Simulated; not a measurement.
# MnO6TaDy2, PBE: a self-consistent calculation at fixed positions

Program: an electronic-structure code (development build), plane waves with its own PAW datasets. The cell is a known structure type with other elements put in, then strained and with its atoms displaced. It was generated, and needn't be a real material.

## Input

Lengths are in Å, energies in eV and positions fractional. Keys for the starting density, mixing and convergence are left out.

```yaml
crystal:
  lattice:
    - [0.056124, 3.985918, 3.973104]
    - [4.035738, -0.019303, 4.048531]
    - [4.013942, 4.039549, 0.002493]
  atoms:
    - { symbol: Mn, position: [0.004781, 0.991787, 0.997656] }
    - { symbol: O, position: [0.744168, 0.262436, 0.268554] }
    - { symbol: O, position: [0.254613, 0.741338, 0.255668] }
    - { symbol: O, position: [0.267929, 0.742666, 0.725891] }
    - { symbol: O, position: [0.729699, 0.275796, 0.740004] }
    - { symbol: O, position: [0.259524, 0.261893, 0.729444] }
    - { symbol: O, position: [0.7501, 0.734186, 0.258539] }
    - { symbol: Ta, position: [0.499919, 0.505809, 0.487131] }
    - { symbol: Dy, position: [0.243421, 0.246721, 0.264145] }
    - { symbol: Dy, position: [0.729288, 0.763071, 0.747019] }
kpoints:
  mp_grid: { grid: [4, 4, 4], shift: [0.0, 0.5, 0.5] }
magnetization:
  spin_polarized: false
scf:
  occupations: { method: fermi_dirac }
  lower_state_search: "off"
hamiltonian:
  pseudopotentials: { kind: paw }
  xc: pbe
basis:
  ecutwfc: 420
```

## Result

- Free energy: -38448.7157 eV per cell, -3844.8716 eV per atom (its zero depends on the PAW datasets)
- Energy extrapolated to zero smearing: -38447.8122 eV per cell
- Valence electrons: 104
- k-points at the start of the run: 32
- Spin: not polarised

Electrons near each atom are the smooth valence density's integral over a sphere (radii in Å: Mn 1.40, O 0.95, Ta 1.40, Dy 1.40). The spheres may overlap, only waves up to 11 Å⁻¹ are summed, and the values aren't ionic charges.

| Atom | Electrons |
|---|---|
| Mn 1 | 14.62 |
| O 2 | 5.77 |
| O 3 | 5.74 |
| O 4 | 5.75 |
| O 5 | 5.71 |
| O 6 | 5.72 |
| O 7 | 5.74 |
| Ta 8 | 12.69 |
| Dy 9 | 17.70 |
| Dy 10 | 17.71 |

Long-wave Fourier components of the smooth valence density, as its integral over the cell times exp(-iG·r), in electrons:

| h k l | d, Å | Re | Im |
|---|---|---|---|
| 0 1 0 | 4.674 | 2.08 | 0.97 |
| 1 1 1 | 4.645 | 2.96 | 0.13 |
| 0 0 1 | 4.640 | -1.41 | -0.53 |
| 1 0 0 | 4.559 | -0.10 | -0.49 |
| 1 0 1 | 4.022 | 1.01 | -1.79 |
| 1 1 0 | 4.008 | 0.88 | -2.13 |
| 0 1 1 | 3.996 | 0.99 | 3.24 |
| 0 1 -1 | 2.865 | 32.1 | 0.27 |
| 1 2 1 | 2.858 | 32.1 | 0.46 |
| 1 1 2 | 2.847 | 32.0 | 1.38 |
| 1 -1 0 | 2.822 | 31.6 | 1.16 |
| 2 1 1 | 2.813 | 31.4 | 1.83 |
| 1 0 -1 | 2.803 | 31.5 | 3.36 |
| 1 2 0 | 2.441 | 2.89 | 1.08 |

This state isn't known to be the ground state.
